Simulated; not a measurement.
# Au7Sn2Rb4, r2SCAN: a self-consistent calculation at fixed positions

Program: an electronic-structure code (development build), plane waves with its own PAW datasets. The cell is a known structure type with other elements put in, at an estimated volume, with no exact symmetry. It was generated, and needn't be a real material.

## Input

Lengths are in Å, energies in eV and positions fractional. Keys for the starting density, mixing and convergence are left out.

```yaml
crystal:
  lattice:
    - [6.75231715, -0.00276866, -0.08200432]
    - [-3.3785558, 5.7849781, 0.08538527]
    - [-3.49371281, 2.00221298, 9.55167927]
  atoms:
    - { symbol: Au, position: [0.766596, 0.184257, 0.764729] }
    - { symbol: Au, position: [0.790203, 0.821879, 0.740318] }
    - { symbol: Au, position: [0.227659, 0.260078, 0.775903] }
    - { symbol: Au, position: [0.188477, 0.749101, 0.246416] }
    - { symbol: Au, position: [0.821738, 0.817714, 0.202855] }
    - { symbol: Au, position: [0.209458, 0.200628, 0.246691] }
    - { symbol: Au, position: [0.989543, 0.98993, 0.992762] }
    - { symbol: Sn, position: [0.462069, 0.573093, 0.334177] }
    - { symbol: Sn, position: [0.551606, 0.442427, 0.629552] }
    - { symbol: Rb, position: [0.202035, 0.861232, 0.53925] }
    - { symbol: Rb, position: [0.858746, 0.196937, 0.429597] }
    - { symbol: Rb, position: [0.277184, 0.623845, 0.951158] }
    - { symbol: Rb, position: [0.661873, 0.325842, 0.06441] }
kpoints:
  mp_grid: { grid: [3, 3, 2], shift: [0.5, 0.5, 0.0] }
magnetization:
  spin_polarized: false
scf:
  occupations: { method: cold, width: 0.0134 }
  lower_state_search: "off"
hamiltonian:
  pseudopotentials: { kind: paw }
  xc: r2scan
basis:
  ecutwfc: 500
```

## Result

- Free energy: -117337.2526 eV per cell, -9025.9425 eV per atom (its zero depends on the PAW datasets)
- Energy extrapolated to zero smearing: -117337.2527 eV per cell
- Valence electrons: 197
- k-points at the start of the run: 10
- Spin: not polarised

Electrons near each atom are the smooth valence density's integral over a sphere (radii in Å: Au 1.40, Sn 1.40, Rb 1.40). The spheres may overlap, only waves up to 11 Å⁻¹ are summed, and the values aren't ionic charges.

| Atom | Electrons |
|---|---|
| Au 1 | 17.99 |
| Au 2 | 17.91 |
| Au 3 | 17.89 |
| Au 4 | 18.03 |
| Au 5 | 18.10 |
| Au 6 | 18.01 |
| Au 7 | 18.01 |
| Sn 8 | 12.58 |
| Sn 9 | 12.44 |
| Rb 10 | 7.48 |
| Rb 11 | 7.47 |
| Rb 12 | 7.47 |
| Rb 13 | 7.46 |

Long-wave Fourier components of the smooth valence density, as its integral over the cell times exp(-iG·r), in electrons:

| h k l | d, Å | Re | Im |
|---|---|---|---|
| 0 0 1 | 9.493 | 11.9 | -2.72 |
| 1 -1 -1 | 5.746 | 20.9 | 1.13 |
| 1 0 0 | 5.696 | 21.1 | -0.50 |
| 0 1 0 | 5.651 | 17.9 | -1.33 |
| 1 0 -1 | 5.420 | 51.6 | 8.73 |
| 0 1 1 | 5.387 | 48.1 | 3.46 |
| 1 -1 0 | 5.343 | 54.6 | 7.15 |
| 0 0 2 | 4.747 | -61.1 | -3.10 |
| 1 -1 -2 | 4.577 | -0.55 | -1.86 |
| 1 0 1 | 4.481 | -7.44 | -4.63 |
| 0 1 -1 | 4.455 | -12.4 | -2.36 |
| 1 0 -2 | 4.101 | -16.5 | -1.63 |
| 0 1 2 | 4.090 | 7.19 | -0.06 |
| 1 -1 1 | 4.017 | 0.40 | 3.20 |

This state isn't known to be the ground state.
